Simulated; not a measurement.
# AgRhO2, PBE +U: a self-consistent calculation at fixed positions

Program: an electronic-structure code (development build), plane waves with its own PAW datasets. The cell is a known structure type with other elements put in, then strained and with its atoms displaced. It was generated, and needn't be a real material.

## Input

Lengths are in Å, energies in eV and positions fractional. Keys for the starting density, mixing and convergence are left out.

```yaml
crystal:
  lattice:
    - [1.542974, 2.642356, -0.02738]
    - [-1.456168, 2.592239, 0.038032]
    - [-0.165968, -1.731981, 6.0]
  atoms:
    - { symbol: Ag, position: [0.016522, 0.014266, 0.005825] }
    - { symbol: Rh, position: [0.510812, 0.546463, 0.516704], spin: 1.0 }
    - { symbol: O, position: [0.058921, 0.117359, 0.305232] }
    - { symbol: O, position: [0.847807, 0.921448, 0.664798] }
kpoints:
  mp_grid: { grid: [7, 7, 3], shift: [0.0, 0.5, 0.0] }
magnetization:
  spin_polarized: true
scf:
  occupations: { method: fermi_dirac }
hamiltonian:
  pseudopotentials: { kind: paw }
  xc: pbe
  hubbard:
    sites: [{ species: Rh, l: d, u_eff: 1.06 }]
    projectors: all-electron-ortho-atomic
basis:
  ecutwfc: 420
```

## Result

- Free energy: -15123.2710 eV per cell, -3780.8177 eV per atom (its zero depends on the PAW datasets)
- Energy extrapolated to zero smearing: -15123.2697 eV per cell
- Valence electrons: 48
- k-points at the start of the run: 74
- Spin: collinear, with every site's spin moment under 0.01 μB

Electrons near each atom are the smooth valence density's integral over a sphere (radii in Å: Ag 1.40, Rh 1.40, O 0.95). The spheres may overlap, only waves up to 11 Å⁻¹ are summed, and the values aren't ionic charges.

| Atom | Electrons |
|---|---|
| Ag 1 | 18.57 |
| Rh 2 | 16.93 |
| O 3 | 5.76 |
| O 4 | 5.83 |

Eigenvalues of the Hubbard occupation matrices (spin up; spin down):

- Rh 2 4d: 0.43 0.45 0.96 0.97 0.98; 0.43 0.45 0.96 0.97 0.98

Long-wave Fourier components of the smooth valence density, as its integral over the cell times exp(-iG·r), in electrons:

| h k l | d, Å | Re | Im |
|---|---|---|---|
| 0 0 1 | 5.999 | -2.59 | 0.45 |
| 0 0 2 | 2.999 | 17.5 | -4.15 |
| 1 0 0 | 2.596 | 7.81 | 1.30 |
| 1 1 -1 | 2.587 | 7.83 | 1.06 |
| 1 0 -1 | 2.557 | 21.8 | -0.03 |
| 0 1 0 | 2.552 | 8.49 | 0.89 |
| 1 1 0 | 2.516 | 21.3 | -4.88 |
| 0 1 -1 | 2.439 | 20.4 | -2.45 |
| 0 1 1 | 2.267 | 11.0 | -4.18 |
| 1 1 -2 | 2.256 | 11.1 | -2.26 |
| 1 0 1 | 2.240 | 11.6 | -5.04 |
| 1 0 -2 | 2.166 | -4.56 | -2.05 |
| 1 1 1 | 2.122 | -3.90 | -0.42 |
| 0 1 -2 | 2.049 | -3.92 | 2.22 |

This state isn't known to be the ground state.
